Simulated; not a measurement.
# O2TiLi, a composed functional: a self-consistent calculation at fixed positions

Program: an electronic-structure code (development build), plane waves with its own PAW datasets. The cell is a known structure type with other elements put in, at an estimated volume. It was generated, and needn't be a real material.

## Input

Lengths are in Å, energies in eV and positions fractional. Keys for the starting density, mixing and convergence are left out.

```yaml
crystal:
  lattice:
    - [2.83005412, 0.0, 0.0]
    - [-1.41502656, 2.45089831, 0.0]
    - [-1.41502656, 0.81696643, 4.68743128]
  atoms:
    - { symbol: O, position: [0.2417, 0.7583, 0.7251], spin: 0.0 }
    - { symbol: O, position: [0.7583, 0.2417, 0.2749], spin: 0.0 }
    - { symbol: Ti, position: [0.5, 0.5, 0.5], spin: 1.0 }
    - { symbol: Li, position: [0.0, 0.0, 0.0], spin: 0.0 }
kpoints:
  mp_grid: { grid: [7, 7, 4], shift: [0, 0, 0] }
magnetization:
  spin_polarized: true
scf:
  occupations: { method: fermi_dirac }
hamiltonian:
  pseudopotentials: { kind: paw }
  xc: { exchange: pbesol, correlation: pbesol, exx: { coeff: 0.052 } }
basis:
  ecutwfc: 420
```

## Result

- Free energy: -3806.1848 eV per cell, -951.5462 eV per atom (its zero depends on the PAW datasets)
- Energy extrapolated to zero smearing: -3806.1603 eV per cell
- Valence electrons: 27
- k-points at the start of the run: 60
- Spin: collinear, with every site's spin moment under 0.01 μB

Electrons near each atom are the smooth valence density's integral over a sphere (radii in Å: O 0.95, Ti 1.40, Li 1.40). The spheres may overlap, only waves up to 11 Å⁻¹ are summed, and the values aren't ionic charges.

| Atom | Electrons |
|---|---|
| O 1 | 5.86 |
| O 2 | 5.86 |
| Ti 3 | 12.55 |
| Li 4 | 3.64 |

Long-wave Fourier components of the smooth valence density, as its integral over the cell times exp(-iG·r), in electrons:

| h k l | d, Å | Re | Im |
|---|---|---|---|
| 0 0 1 | 4.687 | -8.77 | 0.00 |
| 0 1 0 | 2.414 | -3.96 | 0.00 |
| 1 0 0 | 2.414 | -3.96 | 0.00 |
| 1 -1 -1 | 2.414 | -3.96 | 0.00 |
| 0 0 2 | 2.344 | 0.46 | 0.00 |
| 0 1 1 | 2.314 | 0.15 | 0.00 |
| 1 0 -1 | 2.314 | 0.15 | 0.00 |
| 1 -1 0 | 2.314 | 0.15 | 0.00 |
| 0 1 -1 | 2.010 | 12.4 | 0.00 |
| 1 0 1 | 2.010 | 12.4 | 0.00 |
| 1 -1 -2 | 2.010 | 12.4 | 0.00 |
| 0 1 2 | 1.848 | -1.50 | 0.00 |
| 1 0 -2 | 1.848 | -1.50 | 0.00 |
| 1 -1 1 | 1.848 | -1.50 | 0.00 |

This state isn't known to be the ground state.
